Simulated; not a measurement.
# Ir4Ce2Sn4, PBE: a self-consistent calculation at fixed positions

Program: an electronic-structure code (development build), plane waves with its own PAW datasets. The cell matches entry 1528056 of the Crystallography Open Database, at 1.013 times its volume per atom.

## Input

Lengths are in Å, energies in eV and positions fractional. Keys for the starting density, mixing and convergence are left out.

```yaml
crystal:
  lattice:
    - [4.518381, 0.0, 0.0]
    - [0.0, 4.518381, 0.0]
    - [0.0, 0.0, 10.087269]
  atoms:
    - { symbol: Ir, position: [0.0, 0.5, 0.6391] }
    - { symbol: Ir, position: [0.5, 0.0, 0.3609] }
    - { symbol: Ce, position: [0.0, 0.5, 0.2434] }
    - { symbol: Ce, position: [0.5, 0.0, 0.7566] }
    - { symbol: Sn, position: [0.0, 0.0, 0.5] }
    - { symbol: Sn, position: [0.5, 0.5, 0.5] }
    - { symbol: Ir, position: [0.0, 0.0, 0.0] }
    - { symbol: Ir, position: [0.5, 0.5, 0.0] }
    - { symbol: Sn, position: [0.0, 0.5, 0.894] }
    - { symbol: Sn, position: [0.5, 0.0, 0.106] }
kpoints:
  mp_grid: { grid: [4, 4, 2], shift: [0.0, 0.0, 0.5] }
magnetization:
  spin_polarized: false
scf:
  occupations: { method: fermi_dirac }
  lower_state_search: "off"
hamiltonian:
  pseudopotentials: { kind: paw }
  xc: pbe
basis:
  ecutwfc: 420
```

## Result

- Free energy: -84992.9368 eV per cell, -8499.2937 eV per atom (its zero depends on the PAW datasets)
- Energy extrapolated to zero smearing: -84992.6592 eV per cell
- Valence electrons: 148
- k-points at the start of the run: 6
- Spin: not polarised

Electrons near each atom are the smooth valence density's integral over a sphere (radii in Å: Ir 1.40, Ce 1.40, Sn 1.40). The spheres may overlap, only waves up to 11 Å⁻¹ are summed, and the values aren't ionic charges.

| Atom | Electrons |
|---|---|
| Ir 1 | 16.14 |
| Ir 2 | 16.14 |
| Ce 3 | 9.26 |
| Ce 4 | 9.26 |
| Sn 5 | 12.53 |
| Sn 6 | 12.53 |
| Ir 7 | 16.29 |
| Ir 8 | 16.29 |
| Sn 9 | 12.91 |
| Sn 10 | 12.91 |

Long-wave Fourier components of the smooth valence density, as its integral over the cell times exp(-iG·r), in electrons:

| h k l | d, Å | Re | Im |
|---|---|---|---|
| 0 0 1 | 10.087 | 6.82 | 0.00 |
| 0 0 2 | 5.044 | 34.2 | 0.00 |
| 0 1 1 | 4.124 | 0.00 | -18.4 |
| 0 1 -1 | 4.124 | 0.00 | 18.4 |
| 1 0 1 | 4.124 | 0.00 | 18.4 |
| 1 0 -1 | 4.124 | 0.00 | -18.4 |
| 0 1 2 | 3.365 | 0.00 | 5.36 |
| 0 1 -2 | 3.365 | 0.00 | -5.36 |
| 1 0 2 | 3.365 | 0.00 | -5.36 |
| 1 0 -2 | 3.365 | 0.00 | 5.36 |
| 0 0 3 | 3.362 | 14.8 | 0.00 |
| 1 1 0 | 3.195 | -9.90 | 0.00 |
| 1 -1 0 | 3.195 | -9.90 | 0.00 |
| 1 1 1 | 3.046 | 3.42 | 0.00 |

This state isn't known to be the ground state.
